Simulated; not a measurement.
# Ag2Ho2, PBE: a self-consistent calculation at fixed positions

Program: an electronic-structure code (development build), plane waves with its own PAW datasets. The cell is strained, with displaced atoms. It was generated, and needn't be a real material.

## Input

Lengths are in Å, energies in eV and positions fractional. Keys for the starting density, mixing and convergence are left out.

```yaml
crystal:
  lattice:
    - [3.535903, -0.015915, -3.538833]
    - [-0.014716, 3.543835, 0.001199]
    - [3.531545, -0.013516, 3.534474]
  atoms:
    - { symbol: Ag, position: [0.925804, 0.015289, 0.021527] }
    - { symbol: Ag, position: [0.555313, 0.932608, 0.496669] }
    - { symbol: Ho, position: [0.040418, 0.534377, 0.474745] }
    - { symbol: Ho, position: [0.49642, 0.496211, 0.996808] }
kpoints:
  mp_grid: { grid: [4, 5, 4], shift: [0.0, 0.0, 0.5] }
magnetization:
  spin_polarized: false
scf:
  occupations: { method: fermi_dirac }
  lower_state_search: "off"
hamiltonian:
  pseudopotentials: { kind: paw }
  xc: pbe
basis:
  ecutwfc: 420
```

## Result

- Free energy: -37815.8572 eV per cell, -9453.9643 eV per atom (its zero depends on the PAW datasets)
- Energy extrapolated to zero smearing: -37815.1819 eV per cell
- Valence electrons: 80
- k-points at the start of the run: 40
- Spin: not polarised

Electrons near each atom are the smooth valence density's integral over a sphere (radii in Å: Ag 1.40, Ho 1.40). The spheres may overlap, only waves up to 11 Å⁻¹ are summed, and the values aren't ionic charges.

| Atom | Electrons |
|---|---|
| Ag 1 | 18.22 |
| Ag 2 | 18.21 |
| Ho 3 | 19.04 |
| Ho 4 | 19.06 |

Long-wave Fourier components of the smooth valence density, as its integral over the cell times exp(-iG·r), in electrons:

| h k l | d, Å | Re | Im |
|---|---|---|---|
| 1 0 0 | 5.003 | -1.33 | 8.07 |
| 0 0 1 | 4.996 | 0.07 | -4.96 |
| 0 1 0 | 3.544 | -2.90 | 7.31 |
| 1 0 -1 | 3.537 | -4.08 | 8.90 |
| 1 0 1 | 3.534 | -3.35 | 0.85 |
| 1 -1 0 | 2.900 | 1.60 | 15.6 |
| 0 1 -1 | 2.898 | 0.07 | -9.27 |
| 0 1 1 | 2.883 | 0.86 | -9.42 |
| 1 1 0 | 2.883 | 0.63 | 10.0 |
| 1 -1 1 | 2.513 | 41.5 | -1.24 |
| 1 -1 -1 | 2.504 | 39.3 | -3.32 |
| 1 1 -1 | 2.502 | 41.6 | -0.83 |
| 2 0 0 | 2.501 | 36.9 | -3.46 |
| 0 0 2 | 2.498 | 44.2 | 1.74 |

This state isn't known to be the ground state.
